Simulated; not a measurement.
# Co2Cl6Rb2, LDA +U: a self-consistent calculation at fixed positions

Program: an electronic-structure code (development build), plane waves with its own PAW datasets. The cell is a known structure type with other elements put in, at an estimated volume. It was generated, and needn't be a real material.

## Input

Lengths are in Å, energies in eV and positions fractional. Keys for the starting density, mixing and convergence are left out.

```yaml
crystal:
  lattice:
    - [5.06769844, 0.0, 0.0]
    - [0.0, 5.06769844, 0.0]
    - [0.0, 0.0, 10.13539687]
  atoms:
    - { symbol: Co, position: [0.0, 0.0, 0.0], spin: 3.0 }
    - { symbol: Co, position: [0.0, 0.0, 0.5], spin: 3.0 }
    - { symbol: Cl, position: [0.5, 0.0, 0.0] }
    - { symbol: Cl, position: [0.5, 0.0, 0.5] }
    - { symbol: Cl, position: [0.0, 0.5, 0.0] }
    - { symbol: Cl, position: [0.0, 0.5, 0.5] }
    - { symbol: Cl, position: [0.0, 0.0, 0.25] }
    - { symbol: Cl, position: [0.0, 0.0, 0.75] }
    - { symbol: Rb, position: [0.5, 0.5, 0.25] }
    - { symbol: Rb, position: [0.5, 0.5, 0.75] }
kpoints:
  mp_grid: { grid: [4, 4, 2], shift: [0.0, 0.0, 0.5] }
magnetization:
  spin_polarized: true
scf:
  occupations: { method: fermi_dirac, width: 0.0574 }
  lower_state_search: full
hamiltonian:
  pseudopotentials: { kind: paw }
  xc: lda
  hubbard:
    projectors: all-electron-ortho-atomic
    sites: [{ species: Co, l: d, u_eff: 1.59 }]
basis:
  ecutwfc: 420
```

## Result

- Free energy: -22739.9259 eV per cell, -2273.9926 eV per atom (its zero depends on the PAW datasets)
- Energy extrapolated to zero smearing: -22739.9256 eV per cell
- Valence electrons: 94
- k-points at the start of the run: 16 (the crystal's symmetry wasn't imposed)
- Spin: collinear
- Total spin moment of the cell: about 0.0 μB

Electrons near each atom are the smooth valence density's integral over a sphere (radii in Å: Co 1.39, Cl 1.28, Rb 1.40). The spheres may overlap, only waves up to 11 Å⁻¹ are summed, and the values aren't ionic charges. The spin moments are the program's own, from other spheres that don't overlap.

| Atom | Electrons | Spin moment, μB |
|---|---|---|
| Co 1 | 15.92 | -2.54 |
| Co 2 | 15.92 | 2.54 |
| Cl 3 | 6.17 | -0.08 |
| Cl 4 | 6.17 | 0.08 |
| Cl 5 | 6.17 | -0.08 |
| Cl 6 | 6.17 | 0.08 |
| Cl 7 | 6.16 | 0.00 |
| Cl 8 | 6.16 | 0.00 |
| Rb 9 | 7.43 | 0.00 |
| Rb 10 | 7.43 | 0.00 |

Long-wave Fourier components of the smooth valence density, as the integral over the cell of the density times exp(-iG·r), in electrons:

| h k l | d, Å | Re | Im |
|---|---|---|---|
| 0 1 0 | 5.068 | 27.7 | 0.00 |
| 1 0 0 | 5.068 | 27.7 | 0.00 |
| 0 0 2 | 5.068 | 27.7 | 0.00 |
| 1 1 0 | 3.583 | 28.1 | 0.00 |
| 1 -1 0 | 3.583 | 28.1 | 0.00 |
| 0 1 2 | 3.583 | 28.1 | 0.00 |
| 0 1 -2 | 3.583 | 28.1 | 0.00 |
| 1 0 2 | 3.583 | 28.1 | 0.00 |
| 1 0 -2 | 3.583 | 28.1 | 0.00 |
| 1 1 1 | 3.378 | -0.02 | 0.00 |
| 1 1 -1 | 3.378 | -0.03 | 0.00 |
| 1 -1 1 | 3.378 | 0.03 | 0.00 |
| 1 -1 -1 | 3.378 | 0.02 | 0.00 |
| 1 1 2 | 2.926 | -3.76 | 0.00 |

This state isn't known to be the ground state.
